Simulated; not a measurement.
# Mn2Pb4, PBE +U: a self-consistent calculation at fixed positions

Program: an electronic-structure code (development build), plane waves with its own PAW datasets. The cell is a known structure type with other elements put in, then strained and with its atoms displaced. It was generated, and needn't be a real material.

## Input

Lengths are in Å, energies in eV and positions fractional. Keys for the starting density, mixing and convergence are left out.

```yaml
crystal:
  lattice:
    - [5.959012, -0.128957, 0.021644]
    - [-0.145418, 7.017176, 0.144065]
    - [0.01168, 0.068942, 3.421917]
  atoms:
    - { symbol: Mn, position: [9.6e-05, 0.044902, 0.945574] }
    - { symbol: Mn, position: [0.496079, 0.482242, 0.487683] }
    - { symbol: Pb, position: [0.148586, 0.340612, 0.03275] }
    - { symbol: Pb, position: [0.787561, 0.627394, 0.997761] }
    - { symbol: Pb, position: [0.688924, 0.131454, 0.446609] }
    - { symbol: Pb, position: [0.362414, 0.842594, 0.493809] }
kpoints:
  mp_grid: { grid: [3, 3, 5], shift: [0.0, 0.5, 0.5] }
magnetization:
  spin_polarized: false
scf:
  occupations: { method: cold, width: 0.1188 }
  lower_state_search: "off"
hamiltonian:
  pseudopotentials: { kind: paw }
  xc: pbe
  hubbard:
    projectors: all-electron-ortho-atomic
    sites: [{ species: Mn, l: d, u: 4.39, j: 0.76 }]
basis:
  ecutwfc: 420
```

## Result

- Free energy: -55409.5320 eV per cell, -9234.9220 eV per atom (its zero depends on the PAW datasets)
- Energy extrapolated to zero smearing: -55409.5339 eV per cell
- Valence electrons: 86
- k-points at the start of the run: 23
- Spin: not polarised

Electrons near each atom are the smooth valence density's integral over a sphere (radii in Å: Mn 1.40, Pb 1.40). The spheres may overlap, only waves up to 11 Å⁻¹ are summed, and the values aren't ionic charges.

| Atom | Electrons |
|---|---|
| Mn 1 | 14.63 |
| Mn 2 | 14.44 |
| Pb 3 | 12.28 |
| Pb 4 | 12.14 |
| Pb 5 | 12.24 |
| Pb 6 | 12.09 |

Eigenvalues of the Hubbard occupation matrices (for one spin):

- Mn 1 3d: 0.11 0.29 0.83 0.87 0.90
- Mn 2 3d: 0.15 0.17 0.83 0.85 0.94

Long-wave Fourier components of the smooth valence density, as its integral over the cell times exp(-iG·r), in electrons:

| h k l | d, Å | Re | Im |
|---|---|---|---|
| 0 1 0 | 7.008 | -0.56 | -5.73 |
| 1 0 0 | 5.955 | -2.23 | 3.57 |
| 1 -1 0 | 4.636 | 14.0 | 8.37 |
| 1 1 0 | 4.446 | 12.7 | -8.23 |
| 0 2 0 | 3.504 | 12.6 | -5.17 |
| 0 0 1 | 3.420 | -0.25 | -1.85 |
| 0 1 1 | 3.124 | -0.69 | -0.47 |
| 1 -2 0 | 3.078 | -26.7 | 11.2 |
| 0 1 -1 | 3.025 | 3.70 | -6.65 |
| 2 0 0 | 2.978 | 5.50 | -1.07 |
| 1 0 1 | 2.976 | 34.3 | 5.28 |
| 1 2 0 | 2.965 | 23.3 | -3.54 |
| 1 0 -1 | 2.955 | 32.7 | -3.77 |
| 2 -1 0 | 2.783 | 18.1 | 5.31 |

This state isn't known to be the ground state.
